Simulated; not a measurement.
# N8, PBE: a self-consistent calculation at fixed positions

Program: an electronic-structure code (development build), plane waves with its own PAW datasets. The cell is strained, with displaced atoms. It was generated, and needn't be a real material.

## Input

Lengths are in Å, energies in eV and positions fractional. Keys for the starting density, mixing and convergence are left out.

```yaml
crystal:
  lattice:
    - [5.62093717, 0.09764409, -0.17248117]
    - [0.09764409, 5.61223944, 0.04550022]
    - [-0.17248117, 0.04550022, 5.78329062]
  atoms:
    - { symbol: "N", position: [0.05473372, 0.06833922, 0.04985464] }
    - { symbol: "N", position: [0.4689799, 0.94061051, 0.55826396] }
    - { symbol: "N", position: [0.55134436, 0.44550067, 0.96117148] }
    - { symbol: "N", position: [0.96116286, 0.54295398, 0.43719293] }
    - { symbol: "N", position: [0.96462185, 0.94304813, 0.95224423] }
    - { symbol: "N", position: [0.54268284, 0.05546335, 0.46977451] }
    - { symbol: "N", position: [0.45850746, 0.55198386, 0.06069815] }
    - { symbol: "N", position: [0.05239666, 0.4496241, 0.54337612] }
kpoints:
  mp_grid: { grid: [3, 3, 3], shift: [0.5, 0.5, 0.5] }
magnetization:
  spin_polarized: false
scf:
  occupations: { method: fermi_dirac }
  lower_state_search: "off"
hamiltonian:
  pseudopotentials: { kind: paw }
  xc: pbe
basis:
  ecutwfc: 420
```

## Result

- Free energy: -3064.2588 eV per cell, -383.0324 eV per atom (its zero depends on the PAW datasets)
- Energy extrapolated to zero smearing: -3064.2588 eV per cell
- Valence electrons: 40
- k-points at the start of the run: 14
- Spin: not polarised

Electrons near each atom are the smooth valence density's integral over a sphere (radii in Å: N 1.02). The spheres may overlap, only waves up to 11 Å⁻¹ are summed, and the values aren't ionic charges.

| Atom | Electrons |
|---|---|
| N 1 | 5.78 |
| N 2 | 6.20 |
| N 3 | 5.96 |
| N 4 | 6.28 |
| N 5 | 5.78 |
| N 6 | 6.20 |
| N 7 | 5.96 |
| N 8 | 6.28 |

Long-wave Fourier components of the smooth valence density, as its integral over the cell times exp(-iG·r), in electrons:

| h k l | d, Å | Re | Im |
|---|---|---|---|
| 0 0 1 | 5.775 | -0.01 | -0.39 |
| 1 0 0 | 5.611 | -0.14 | -0.30 |
| 0 1 0 | 5.609 | -0.44 | -0.45 |
| 1 0 -1 | 4.152 | 0.42 | 0.51 |
| 0 1 1 | 4.059 | -0.24 | 1.39 |
| 1 1 0 | 4.039 | -0.51 | -0.45 |
| 0 1 -1 | 3.989 | 0.05 | -1.68 |
| 1 0 1 | 3.907 | 0.14 | -0.73 |
| 1 -1 0 | 3.898 | -0.25 | 0.37 |
| 1 1 -1 | 3.359 | 24.5 | -0.54 |
| 1 -1 -1 | 3.316 | 24.2 | -0.60 |
| 1 1 1 | 3.262 | 23.4 | -1.44 |
| 1 -1 1 | 3.152 | 23.3 | -1.78 |
| 0 0 2 | 2.887 | 20.3 | -1.10 |

This state isn't known to be the ground state.
